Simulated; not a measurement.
# SCu, PBE: a self-consistent calculation at fixed positions

Program: an electronic-structure code (development build), plane waves with its own PAW datasets. The system is an isolated atom, molecule or cluster in a periodic box.

## Input

Lengths are in Å, energies in eV and positions fractional. Keys for the starting density, mixing and convergence are left out.

```yaml
crystal:
  lattice:
    - [7.092405, 0.0, 0.0]
    - [0.0, 8.197566, 0.0]
    - [0.0, 0.0, 8.980171]
  atoms:
    - { symbol: S, position: [0.825949, 0.969643, 0.016845] }
    - { symbol: Cu, position: [0.836547, 0.903805, 0.739378] }
kpoints:
  mp_grid: { grid: [1, 1, 1], shift: [0.0, 0.0, 0.0] }
magnetization:
  spin_polarized: false
scf:
  occupations: { method: fermi_dirac }
  lower_state_search: "off"
hamiltonian:
  pseudopotentials: { kind: paw }
  xc: pbe
basis:
  ecutwfc: 420
```

## Result

- Free energy: -7522.8804 eV per cell, -3761.4402 eV per atom (its zero depends on the PAW datasets)
- Energy extrapolated to zero smearing: -7522.7676 eV per cell
- Valence electrons: 25
- k-points at the start of the run: 1
- Spin: not polarised

Electrons near each atom are the smooth valence density's integral over a sphere (radii in Å: S 1.32, Cu 1.40). The spheres may overlap, only waves up to 11 Å⁻¹ are summed, and the values aren't ionic charges.

| Atom | Electrons |
|---|---|
| S 1 | 4.87 |
| Cu 2 | 17.88 |

Long-wave Fourier components of the smooth valence density, as its integral over the cell times exp(-iG·r), in electrons:

| h k l | d, Å | Re | Im |
|---|---|---|---|
| 0 0 1 | 8.980 | 4.59 | 17.5 |
| 0 1 0 | 8.198 | 20.2 | 11.2 |
| 1 0 0 | 7.092 | 11.6 | 19.9 |
| 0 1 1 | 6.054 | -5.76 | 14.2 |
| 0 1 -1 | 6.054 | 13.8 | -13.5 |
| 1 0 1 | 5.566 | -12.7 | 12.0 |
| 1 0 -1 | 5.566 | 16.0 | -5.34 |
| 1 1 0 | 5.364 | 0.29 | 21.5 |
| 1 -1 0 | 5.364 | 18.5 | 10.7 |
| 1 1 1 | 4.605 | -14.9 | 1.92 |
| 1 1 -1 | 4.605 | 17.4 | 4.11 |
| 1 -1 1 | 4.605 | -4.83 | 17.7 |
| 1 -1 -1 | 4.605 | 8.20 | -12.0 |
| 0 0 2 | 4.490 | -12.4 | -2.83 |

This state isn't known to be the ground state.
